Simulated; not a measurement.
# Ag6Se4Rb2, r2SCAN: a self-consistent calculation at fixed positions

Program: an electronic-structure code (development build), plane waves with its own PAW datasets. The cell is strained, with displaced atoms. It was generated, and needn't be a real material.

## Input

Lengths are in Å, energies in eV and positions fractional. Keys for the starting density, mixing and convergence are left out.

```yaml
crystal:
  lattice:
    - [-0.038884, 4.298438, -0.018014]
    - [8.033438, -2.22269, 0.058287]
    - [3.407109, 0.001407, -7.792324]
  atoms:
    - { symbol: Ag, position: [0.103493, 0.094697, 0.582377] }
    - { symbol: Ag, position: [0.902168, 0.839821, 0.422548] }
    - { symbol: Se, position: [0.563676, 0.052079, 0.783665] }
    - { symbol: Se, position: [0.467175, 0.937437, 0.215409] }
    - { symbol: Ag, position: [0.668211, 0.187595, 0.32043] }
    - { symbol: Ag, position: [0.409902, 0.850938, 0.620694] }
    - { symbol: Ag, position: [0.700821, 0.382369, 0.515176] }
    - { symbol: Ag, position: [0.346036, 0.601755, 0.442539] }
    - { symbol: Se, position: [0.192633, 0.387853, 0.311664] }
    - { symbol: Se, position: [0.841817, 0.60142, 0.701882] }
    - { symbol: Rb, position: [0.168833, 0.231552, 0.92756] }
    - { symbol: Rb, position: [0.901825, 0.753717, 0.02406] }
kpoints:
  mp_grid: { grid: [5, 3, 3], shift: [0.0, 0.5, 0.0] }
magnetization:
  spin_polarized: false
scf:
  occupations: { method: fermi_dirac }
  lower_state_search: "off"
hamiltonian:
  pseudopotentials: { kind: paw }
  xc: r2scan
basis:
  ecutwfc: 500
```

## Result

- Free energy: -74096.4746 eV per cell, -6174.7062 eV per atom (its zero depends on the PAW datasets)
- Energy extrapolated to zero smearing: -74096.4739 eV per cell
- Valence electrons: 196
- k-points at the start of the run: 23
- Spin: not polarised

Electrons near each atom are the smooth valence density's integral over a sphere (radii in Å: Ag 1.40, Se 1.40, Rb 1.40). The spheres may overlap, only waves up to 11 Å⁻¹ are summed, and the values aren't ionic charges.

| Atom | Electrons |
|---|---|
| Ag 1 | 18.22 |
| Ag 2 | 18.29 |
| Se 3 | 15.21 |
| Se 4 | 15.16 |
| Ag 5 | 18.23 |
| Ag 6 | 18.23 |
| Ag 7 | 18.18 |
| Ag 8 | 18.29 |
| Se 9 | 15.33 |
| Se 10 | 15.13 |
| Rb 11 | 7.52 |
| Rb 12 | 7.50 |

Long-wave Fourier components of the smooth valence density, as its integral over the cell times exp(-iG·r), in electrons:

| h k l | d, Å | Re | Im |
|---|---|---|---|
| 0 0 1 | 7.813 | -74.9 | -5.16 |
| 0 1 0 | 7.361 | 19.7 | 1.75 |
| 0 1 1 | 6.885 | -0.94 | 3.45 |
| 0 1 -1 | 4.537 | 18.2 | -10.2 |
| 0 1 2 | 4.207 | -0.68 | -4.92 |
| 1 -1 0 | 4.148 | -18.6 | -1.42 |
| 1 0 0 | 4.104 | -14.5 | 6.03 |
| 0 2 1 | 3.993 | 22.6 | 3.21 |
| 0 0 2 | 3.906 | -1.05 | 7.35 |
| 1 -1 -1 | 3.831 | -23.0 | -2.85 |
| 1 0 1 | 3.823 | -4.44 | 2.76 |
| 0 2 0 | 3.681 | 4.08 | 4.35 |
| 1 -1 1 | 3.516 | 19.1 | 2.17 |
| 1 0 -1 | 3.468 | 6.96 | -5.46 |

This state isn't known to be the ground state.
